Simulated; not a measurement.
# Rb2F6Ge, r2SCAN: a self-consistent calculation at fixed positions

Program: an electronic-structure code (development build), plane waves with its own PAW datasets. The cell is strained, with displaced atoms. It was generated, and needn't be a real material.

## Input

Lengths are in Å, energies in eV and positions fractional. Keys for the starting density, mixing and convergence are left out.

```yaml
crystal:
  lattice:
    - [5.719301, -0.087078, -0.090958]
    - [-2.935062, 5.088755, -0.004197]
    - [-0.07486, -0.047209, 4.729135]
  atoms:
    - { symbol: Rb, position: [0.319397, 0.670115, 0.675538] }
    - { symbol: Rb, position: [0.634827, 0.305012, 0.259497] }
    - { symbol: F, position: [0.143569, 0.853217, 0.208957] }
    - { symbol: F, position: [0.139825, 0.2947, 0.204521] }
    - { symbol: F, position: [0.707832, 0.879501, 0.217342] }
    - { symbol: F, position: [0.842905, 0.145931, 0.770803] }
    - { symbol: F, position: [0.272172, 0.128875, 0.794551] }
    - { symbol: F, position: [0.859791, 0.703326, 0.781769] }
    - { symbol: Ge, position: [0.9772, 0.970617, 0.030729] }
kpoints:
  mp_grid: { grid: [4, 4, 4], shift: [0.0, 0.0, 0.5] }
magnetization:
  spin_polarized: false
scf:
  occupations: { method: fermi_dirac, width: 0.0619 }
  lower_state_search: "off"
hamiltonian:
  pseudopotentials: { kind: paw }
  xc: r2scan
basis:
  ecutwfc: 500
```

## Result

- Free energy: -15725.8061 eV per cell, -1747.3118 eV per atom (its zero depends on the PAW datasets)
- Energy extrapolated to zero smearing: -15725.8061 eV per cell
- Valence electrons: 74
- k-points at the start of the run: 32
- Spin: not polarised

Electrons near each atom are the smooth valence density's integral over a sphere (radii in Å: Rb 1.40, F 0.96, Ge 1.40). The spheres may overlap, only waves up to 11 Å⁻¹ are summed, and the values aren't ionic charges.

| Atom | Electrons |
|---|---|
| Rb 1 | 7.46 |
| Rb 2 | 7.49 |
| F 3 | 6.89 |
| F 4 | 6.79 |
| F 5 | 6.88 |
| F 6 | 6.74 |
| F 7 | 6.77 |
| F 8 | 6.79 |
| Ge 9 | 16.06 |

Long-wave Fourier components of the smooth valence density, as its integral over the cell times exp(-iG·r), in electrons:

| h k l | d, Å | Re | Im |
|---|---|---|---|
| 0 1 0 | 5.043 | 19.5 | 1.27 |
| 1 -1 0 | 5.039 | 15.2 | -0.45 |
| 1 0 0 | 4.908 | 17.7 | 0.77 |
| 0 0 1 | 4.727 | 16.6 | -2.47 |
| 0 1 -1 | 3.485 | 15.3 | 2.41 |
| 1 -1 -1 | 3.479 | 13.9 | -0.67 |
| 1 0 -1 | 3.470 | 12.6 | 1.87 |
| 1 -1 1 | 3.417 | 13.8 | -4.32 |
| 0 1 1 | 3.414 | 11.5 | -2.63 |
| 1 0 1 | 3.342 | 14.0 | 1.69 |
| 1 -2 0 | 2.937 | 7.06 | -1.22 |
| 1 1 0 | 2.860 | 8.13 | 4.73 |
| 2 -1 0 | 2.858 | 7.45 | 0.15 |
| 0 2 0 | 2.521 | -7.14 | 2.33 |

This state isn't known to be the ground state.
